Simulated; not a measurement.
# Ge2Ag2Ba, a composed functional: a self-consistent calculation at fixed positions

Program: an electronic-structure code (development build), plane waves with its own PAW datasets. The cell is strained, with displaced atoms. It was generated, and needn't be a real material.

## Input

Lengths are in Å, energies in eV and positions fractional. Keys for the starting density, mixing and convergence are left out.

```yaml
crystal:
  lattice:
    - [-0.051309, 4.497625, -0.016987]
    - [4.602204, -0.051309, 0.034265]
    - [2.235459, 2.242982, -5.28941]
  atoms:
    - { symbol: Ge, position: [0.390245, 0.389029, 0.224199] }
    - { symbol: Ge, position: [0.610404, 0.627113, 0.773358] }
    - { symbol: Ag, position: [0.780205, 0.267457, 0.495507] }
    - { symbol: Ag, position: [0.239662, 0.761351, 0.505535] }
    - { symbol: Ba, position: [0.971701, 0.970923, 0.018687] }
kpoints:
  mp_grid: { grid: [3, 3, 2], shift: [0, 0, 0] }
magnetization:
  spin_polarized: false
scf:
  occupations: { method: fermi_dirac, width: 0.0774 }
hamiltonian:
  pseudopotentials: { kind: paw }
  xc:
    exchange: pbe
    correlation: pbe
    exx: { coeff: 0.323, omega: 0.223 }
basis:
  ecutwfc: 420
```

## Result

The hybrid ran on the mesh above. Its free energy and density were then corrected to a 4×4×4 mesh, by adding the change that a PBE run showed between the two meshes.

- Free energy: -29739.0018 eV per cell, -5947.8004 eV per atom (its zero depends on the PAW datasets)
- Valence electrons: 76
- k-points at the start of the run: 10
- Spin: not polarised

Electrons near each atom are the smooth valence density's integral over a sphere (radii in Å: Ge 1.40, Ag 1.40, Ba 1.40). The spheres may overlap, only waves up to 11 Å⁻¹ are summed, and the values aren't ionic charges.

| Atom | Electrons |
|---|---|
| Ge 1 | 13.03 |
| Ge 2 | 13.01 |
| Ag 3 | 18.18 |
| Ag 4 | 18.17 |
| Ba 5 | 7.40 |

Long-wave Fourier components of the smooth valence density, as its integral over the cell times exp(-iG·r), in electrons:

| h k l | d, Å | Re | Im |
|---|---|---|---|
| 0 0 1 | 5.298 | -22.5 | -0.66 |
| 0 1 0 | 4.243 | -11.8 | 1.91 |
| 0 1 1 | 4.197 | -12.7 | 1.17 |
| 1 0 1 | 4.150 | -14.4 | 0.43 |
| 1 0 0 | 4.128 | -8.21 | 0.75 |
| 1 -1 0 | 3.253 | -2.54 | 0.22 |
| 1 1 1 | 3.180 | -2.31 | 4.07 |
| 0 1 -1 | 2.822 | 14.5 | 0.17 |
| 1 -1 1 | 2.792 | 28.6 | 0.34 |
| 1 0 2 | 2.787 | 14.4 | -0.14 |
| 0 1 2 | 2.782 | 13.0 | -0.57 |
| 1 0 -1 | 2.768 | 8.40 | 0.97 |
| 1 -1 -1 | 2.752 | 30.1 | 1.21 |
| 1 1 0 | 2.733 | 28.0 | -2.70 |

This state isn't known to be the ground state.
